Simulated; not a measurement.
# GaNi3N, PBE0: a self-consistent calculation at fixed positions

Program: an electronic-structure code (development build), plane waves with its own PAW datasets. The cell is a known structure type with other elements put in, at an estimated volume. It was generated, and needn't be a real material.

## Input

Lengths are in Å, energies in eV and positions fractional. Keys for the starting density, mixing and convergence are left out.

```yaml
crystal:
  lattice:
    - [3.75999919, 0.0, 0.0]
    - [0.0, 3.75999919, 0.0]
    - [0.0, 0.0, 3.75999919]
  atoms:
    - { symbol: Ga, position: [0.0, 0.0, 0.0] }
    - { symbol: Ni, position: [0.0, 0.5, 0.5], spin: 2.0 }
    - { symbol: Ni, position: [0.5, 0.0, 0.5], spin: 2.0 }
    - { symbol: Ni, position: [0.5, 0.5, 0.0], spin: 2.0 }
    - { symbol: "N", position: [0.5, 0.5, 0.5] }
kpoints:
  mp_grid: { grid: [3, 3, 3], shift: [0, 0, 0] }
magnetization:
  spin_polarized: true
scf:
  occupations: { method: cold, width: 0.1834 }
hamiltonian:
  pseudopotentials: { kind: paw }
  xc: pbe0
basis:
  ecutwfc: 420
```

## Result

The hybrid ran on the mesh above. Its free energy and density were then corrected to a 5×5×5 mesh, by adding the change that a PBE run showed between the two meshes.

- Free energy: -21682.0128 eV per cell, -4336.4026 eV per atom (its zero depends on the PAW datasets)
- Valence electrons: 72
- k-points at the start of the run: 4
- Spin: collinear, with every site's spin moment under 0.01 μB

Electrons near each atom are the smooth valence density's integral over a sphere (radii in Å: Ga 1.40, Ni 1.38, N 1.02). The spheres may overlap, only waves up to 11 Å⁻¹ are summed, and the values aren't ionic charges.

| Atom | Electrons |
|---|---|
| Ga 1 | 12.12 |
| Ni 2 | 18.42 |
| Ni 3 | 18.42 |
| Ni 4 | 18.42 |
| N 5 | 5.25 |

Long-wave Fourier components of the smooth valence density, as its integral over the cell times exp(-iG·r), in electrons:

| h k l | d, Å | Re | Im |
|---|---|---|---|
| 0 0 1 | 3.760 | -8.71 | 0.00 |
| 0 1 0 | 3.760 | -8.71 | 0.00 |
| 1 0 0 | 3.760 | -8.71 | 0.00 |
| 0 1 1 | 2.659 | -1.44 | 0.00 |
| 0 1 -1 | 2.659 | -1.44 | 0.00 |
| 1 0 1 | 2.659 | -1.44 | 0.00 |
| 1 0 -1 | 2.659 | -1.44 | 0.00 |
| 1 1 0 | 2.659 | -1.44 | 0.00 |
| 1 -1 0 | 2.659 | -1.44 | 0.00 |
| 1 1 1 | 2.171 | 38.7 | 0.00 |
| 1 1 -1 | 2.171 | 38.7 | 0.00 |
| 1 -1 1 | 2.171 | 38.7 | 0.00 |
| 1 -1 -1 | 2.171 | 38.7 | 0.00 |
| 0 0 2 | 1.880 | 38.4 | 0.00 |

This state isn't known to be the ground state.
